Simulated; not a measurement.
# Ba4H4Br4, a composed functional: a self-consistent calculation at fixed positions

Program: an electronic-structure code (development build), plane waves with its own PAW datasets. The cell is strained, with displaced atoms. It was generated, and needn't be a real material.

## Input

Lengths are in Å, energies in eV and positions fractional. Keys for the starting density, mixing and convergence are left out.

```yaml
crystal:
  lattice:
    - [8.911748, 0.014477, -0.05529]
    - [0.007239, 4.498673, 0.066313]
    - [-0.044993, 0.107925, 7.37317]
  atoms:
    - { symbol: Ba, position: [0.992585, 0.48376, 0.156409] }
    - { symbol: Ba, position: [0.49913, 0.48915, 0.188699] }
    - { symbol: Ba, position: [0.230145, 0.981712, 0.811578] }
    - { symbol: Ba, position: [0.746962, 0.024387, 0.820716] }
    - { symbol: H, position: [0.988203, 0.008336, 0.996841] }
    - { symbol: H, position: [0.494832, 0.002814, 0.006994] }
    - { symbol: H, position: [0.251456, 0.512121, 0.9939] }
    - { symbol: H, position: [0.74864, 0.494193, 0.999162] }
    - { symbol: Br, position: [0.001389, 0.484828, 0.674771] }
    - { symbol: Br, position: [0.508564, 0.520198, 0.674941] }
    - { symbol: Br, position: [0.259588, 0.995205, 0.333061] }
    - { symbol: Br, position: [0.750763, 0.006381, 0.347371] }
kpoints:
  mp_grid: { grid: [2, 4, 3], shift: [0.5, 0.0, 0.5] }
magnetization:
  spin_polarized: false
scf:
  occupations: { method: fermi_dirac }
  lower_state_search: "off"
hamiltonian:
  pseudopotentials: { kind: paw }
  xc: { exchange: { rpbe: 0.11, b88: 0.89 }, correlation: pbe }
basis:
  ecutwfc: 420
```

## Result

- Free energy: -35144.8318 eV per cell, -2928.7360 eV per atom (its zero depends on the PAW datasets)
- Energy extrapolated to zero smearing: -35144.8318 eV per cell
- Valence electrons: 72
- k-points at the start of the run: 12
- Spin: not polarised

Electrons near each atom are the smooth valence density's integral over a sphere (radii in Å: Ba 1.40, H 0.66, Br 1.40). The spheres may overlap, only waves up to 11 Å⁻¹ are summed, and the values aren't ionic charges.

| Atom | Electrons |
|---|---|
| Ba 1 | 7.37 |
| Ba 2 | 7.36 |
| Ba 3 | 7.37 |
| Ba 4 | 7.38 |
| H 5 | 0.68 |
| H 6 | 0.65 |
| H 7 | 0.66 |
| H 8 | 0.67 |
| Br 9 | 6.14 |
| Br 10 | 6.12 |
| Br 11 | 6.11 |
| Br 12 | 6.11 |

Long-wave Fourier components of the smooth valence density, as the integral over the cell of the density times exp(-iG·r), in electrons:

| h k l | d, Å | Re | Im |
|---|---|---|---|
| 1 0 0 | 8.911 | 0.47 | 0.76 |
| 0 0 1 | 7.370 | 6.00 | 1.17 |
| 1 0 -1 | 5.714 | 1.77 | -1.64 |
| 1 0 1 | 5.645 | 1.53 | 1.73 |
| 0 1 0 | 4.497 | 0.01 | -1.16 |
| 2 0 0 | 4.456 | 0.14 | -0.83 |
| 1 1 0 | 4.021 | 2.13 | -1.45 |
| 1 -1 0 | 4.009 | -1.47 | 0.76 |
| 0 1 1 | 3.890 | -2.10 | 2.70 |
| 2 0 -1 | 3.834 | -1.35 | 3.20 |
| 2 0 1 | 3.792 | 3.97 | -3.33 |
| 0 1 -1 | 3.790 | -0.61 | -3.72 |
| 0 0 2 | 3.685 | -15.8 | 0.11 |
| 1 -1 -1 | 3.570 | -0.28 | 0.32 |

This state isn't known to be the ground state.
